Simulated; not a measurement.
# S2Ce2F2, a composed functional: a self-consistent calculation at fixed positions

Program: an electronic-structure code (development build), plane waves with its own PAW datasets. The cell matches entry 1532162 of the Crystallography Open Database, at 1.040 times its volume per atom.

## Input

Lengths are in Å, energies in eV and positions fractional. Keys for the starting density, mixing and convergence are left out.

```yaml
crystal:
  lattice:
    - [4.05395296, 0.0, 0.0]
    - [0.0, 4.05395296, 0.0]
    - [0.0, 0.0, 7.05361271]
  atoms:
    - { symbol: S, position: [0.25, 0.25, 0.6493] }
    - { symbol: S, position: [0.75, 0.75, 0.3507] }
    - { symbol: Ce, position: [0.25, 0.25, 0.22921] }
    - { symbol: Ce, position: [0.75, 0.75, 0.77079] }
    - { symbol: F, position: [0.75, 0.25, 0.0] }
    - { symbol: F, position: [0.25, 0.75, 0.0] }
kpoints:
  mp_grid: { grid: [5, 5, 3], shift: [0.5, 0.5, 0.5] }
magnetization:
  spin_polarized: false
scf:
  occupations: { method: fermi_dirac }
  lower_state_search: "off"
hamiltonian:
  pseudopotentials: { kind: paw }
  xc: { exchange: slater, correlation: pbe }
basis:
  ecutwfc: 420
```

## Result

- Free energy: -15949.1124 eV per cell, -2658.1854 eV per atom (its zero depends on the PAW datasets)
- Energy extrapolated to zero smearing: -15948.8269 eV per cell
- Valence electrons: 50
- k-points at the start of the run: 12
- Spin: not polarised

Electrons near each atom are the smooth valence density's integral over a sphere (radii in Å: S 1.32, Ce 1.40, F 0.96). The spheres may overlap, only waves up to 11 Å⁻¹ are summed, and the values aren't ionic charges.

| Atom | Electrons |
|---|---|
| S 1 | 5.24 |
| S 2 | 5.24 |
| Ce 3 | 9.17 |
| Ce 4 | 9.17 |
| F 5 | 6.63 |
| F 6 | 6.63 |

Long-wave Fourier components of the smooth valence density, as its integral over the cell times exp(-iG·r), in electrons:

| h k l | d, Å | Re | Im |
|---|---|---|---|
| 0 0 1 | 7.054 | 9.67 | 0.00 |
| 0 0 2 | 3.527 | -1.54 | 0.00 |
| 0 1 1 | 3.515 | -5.99 | 0.00 |
| 0 1 -1 | 3.515 | 5.99 | 0.00 |
| 1 0 1 | 3.515 | -5.99 | 0.00 |
| 1 0 -1 | 3.515 | 5.99 | 0.00 |
| 1 1 0 | 2.867 | -2.57 | 0.00 |
| 1 -1 0 | 2.867 | 2.57 | 0.00 |
| 0 1 2 | 2.661 | -5.73 | 0.00 |
| 0 1 -2 | 2.661 | 5.73 | 0.00 |
| 1 0 2 | 2.661 | -5.73 | 0.00 |
| 1 0 -2 | 2.661 | 5.73 | 0.00 |
| 1 1 1 | 2.656 | 11.5 | 0.00 |
| 1 1 -1 | 2.656 | 11.5 | 0.00 |

This state isn't known to be the ground state.
